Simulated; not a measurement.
# Na2N4P2, PBE0: a self-consistent calculation at fixed positions

Program: an electronic-structure code (development build), plane waves with its own PAW datasets. The cell is strained, with displaced atoms. It was generated, and needn't be a real material.

## Input

Lengths are in Å, energies in eV and positions fractional. Keys for the starting density, mixing and convergence are left out.

```yaml
crystal:
  lattice:
    - [-2.428184, 2.406525, 3.39925]
    - [2.397633, -2.400729, 3.373344]
    - [2.431723, 2.404268, -3.395119]
  atoms:
    - { symbol: Na, position: [0.501039, 0.514369, 0.003415] }
    - { symbol: Na, position: [0.23982, 0.745138, 0.483466] }
    - { symbol: "N", position: [0.374004, 0.252498, 0.373009] }
    - { symbol: "N", position: [0.7538, 0.132321, 0.137004] }
    - { symbol: "N", position: [0.883353, 0.004094, 0.637189] }
    - { symbol: "N", position: [0.997395, 0.612473, 0.883115] }
    - { symbol: P, position: [0.012888, 0.020417, 0.026652] }
    - { symbol: P, position: [0.745842, 0.245659, 0.48916] }
kpoints:
  mp_grid: { grid: [3, 3, 3], shift: [0, 0, 0] }
magnetization:
  spin_polarized: false
scf:
  occupations: { method: fermi_dirac }
hamiltonian:
  pseudopotentials: { kind: paw }
  xc: pbe0
basis:
  ecutwfc: 420
```

## Result

The hybrid ran on the mesh above. Its free energy and density were then corrected to a 5×5×5 mesh, by adding the change that a PBE run showed between the two meshes.

- Free energy: -6026.3151 eV per cell, -753.2894 eV per atom (its zero depends on the PAW datasets)
- Valence electrons: 48
- k-points at the start of the run: 14
- Spin: not polarised

Electrons near each atom are the smooth valence density's integral over a sphere (radii in Å: Na 1.40, N 1.02, P 1.39). The spheres may overlap, only waves up to 11 Å⁻¹ are summed, and the values aren't ionic charges.

| Atom | Electrons |
|---|---|
| Na 1 | 8.59 |
| Na 2 | 8.63 |
| N 3 | 5.62 |
| N 4 | 5.59 |
| N 5 | 5.47 |
| N 6 | 5.42 |
| P 7 | 8.30 |
| P 8 | 8.55 |

Long-wave Fourier components of the smooth valence density, as the integral over the cell of the density times exp(-iG·r), in electrons:

| h k l | d, Å | Re | Im |
|---|---|---|---|
| 1 0 -1 | 3.949 | -0.37 | 0.79 |
| 1 0 0 | 3.925 | -0.01 | -0.98 |
| 0 1 -1 | 3.919 | -1.50 | -0.26 |
| 0 1 0 | 3.915 | -1.34 | 0.63 |
| 0 0 1 | 3.411 | 0.19 | -1.51 |
| 1 -1 0 | 3.406 | -0.12 | 0.55 |
| 1 1 -1 | 3.386 | -0.71 | -0.56 |
| 1 -1 -1 | 2.415 | 7.97 | 0.11 |
| 2 0 -1 | 2.410 | 13.8 | -8.04 |
| 1 1 -2 | 2.409 | 12.9 | 7.23 |
| 1 -1 1 | 2.405 | 7.65 | 1.37 |
| 1 1 0 | 2.397 | 13.6 | 7.52 |
| 0 2 -1 | 2.392 | 14.0 | -10.0 |
| 1 0 -2 | 2.062 | -11.2 | -4.51 |

This state isn't known to be the ground state.
